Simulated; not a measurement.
# Mn2Sn2C6, r2SCAN: a self-consistent calculation at fixed positions

Program: an electronic-structure code (development build), plane waves with its own PAW datasets. The cell is a known structure type with other elements put in, then strained and with its atoms displaced. It was generated, and needn't be a real material.

## Input

Lengths are in Å, energies in eV and positions fractional. Keys for the starting density, mixing and convergence are left out.

```yaml
crystal:
  lattice:
    - [-0.045157, -2.96083, 4.37048]
    - [2.523828, -1.617923, -4.3599]
    - [3.142445, 1.606322, 4.293305]
  atoms:
    - { symbol: Mn, position: [0.662685, 0.32779, 0.009737] }
    - { symbol: Mn, position: [0.313647, 0.616622, 0.936223] }
    - { symbol: Sn, position: [0.884798, 0.167814, 0.449112] }
    - { symbol: Sn, position: [0.138554, 0.880854, 0.546466] }
    - { symbol: C, position: [0.008333, 0.574301, 0.760194] }
    - { symbol: C, position: [0.428292, 0.235483, 0.787996] }
    - { symbol: C, position: [0.8308, 0.963919, 0.699392] }
    - { symbol: C, position: [0.033189, 0.398025, 0.176475] }
    - { symbol: C, position: [0.642436, 0.811679, 0.205363] }
    - { symbol: C, position: [0.248367, 0.017207, 0.206579] }
kpoints:
  mp_grid: { grid: [4, 4, 4], shift: [0.5, 0.0, 0.0] }
magnetization:
  spin_polarized: false
scf:
  occupations: { method: fermi_dirac }
  lower_state_search: "off"
hamiltonian:
  pseudopotentials: { kind: paw }
  xc: r2scan
basis:
  ecutwfc: 500
```

## Result

- Free energy: -21368.1747 eV per cell, -2136.8175 eV per atom (its zero depends on the PAW datasets)
- Energy extrapolated to zero smearing: -21368.0586 eV per cell
- Valence electrons: 82
- k-points at the start of the run: 32
- Spin: not polarised

Electrons near each atom are the smooth valence density's integral over a sphere (radii in Å: Mn 1.40, Sn 1.40, C 1.06). The spheres may overlap, only waves up to 11 Å⁻¹ are summed, and the values aren't ionic charges.

| Atom | Electrons |
|---|---|
| Mn 1 | 15.19 |
| Mn 2 | 15.23 |
| Sn 3 | 13.47 |
| Sn 4 | 13.64 |
| C 5 | 3.85 |
| C 6 | 3.76 |
| C 7 | 4.38 |
| C 8 | 3.87 |
| C 9 | 3.52 |
| C 10 | 3.83 |

Long-wave Fourier components of the smooth valence density, as its integral over the cell times exp(-iG·r), in electrons:

| h k l | d, Å | Re | Im |
|---|---|---|---|
| 0 0 1 | 4.701 | 6.83 | 4.28 |
| 0 1 0 | 4.354 | 0.19 | -4.87 |
| 1 -1 1 | 4.344 | -4.02 | -0.57 |
| 1 0 0 | 4.300 | 6.18 | -1.97 |
| 1 -1 0 | 3.891 | -12.1 | 0.93 |
| 1 0 1 | 3.822 | -16.6 | -1.46 |
| 0 1 -1 | 3.764 | -19.0 | 1.48 |
| 0 1 1 | 2.824 | -26.9 | -5.21 |
| 1 0 -1 | 2.771 | -24.3 | 0.45 |
| 1 -1 2 | 2.769 | -22.0 | -4.40 |
| 1 -2 1 | 2.644 | 26.1 | 2.15 |
| 2 -1 1 | 2.639 | 28.8 | 4.04 |
| 1 1 0 | 2.603 | 25.8 | 2.83 |
| 1 -1 -1 | 2.428 | -8.58 | 0.23 |

This state isn't known to be the ground state.
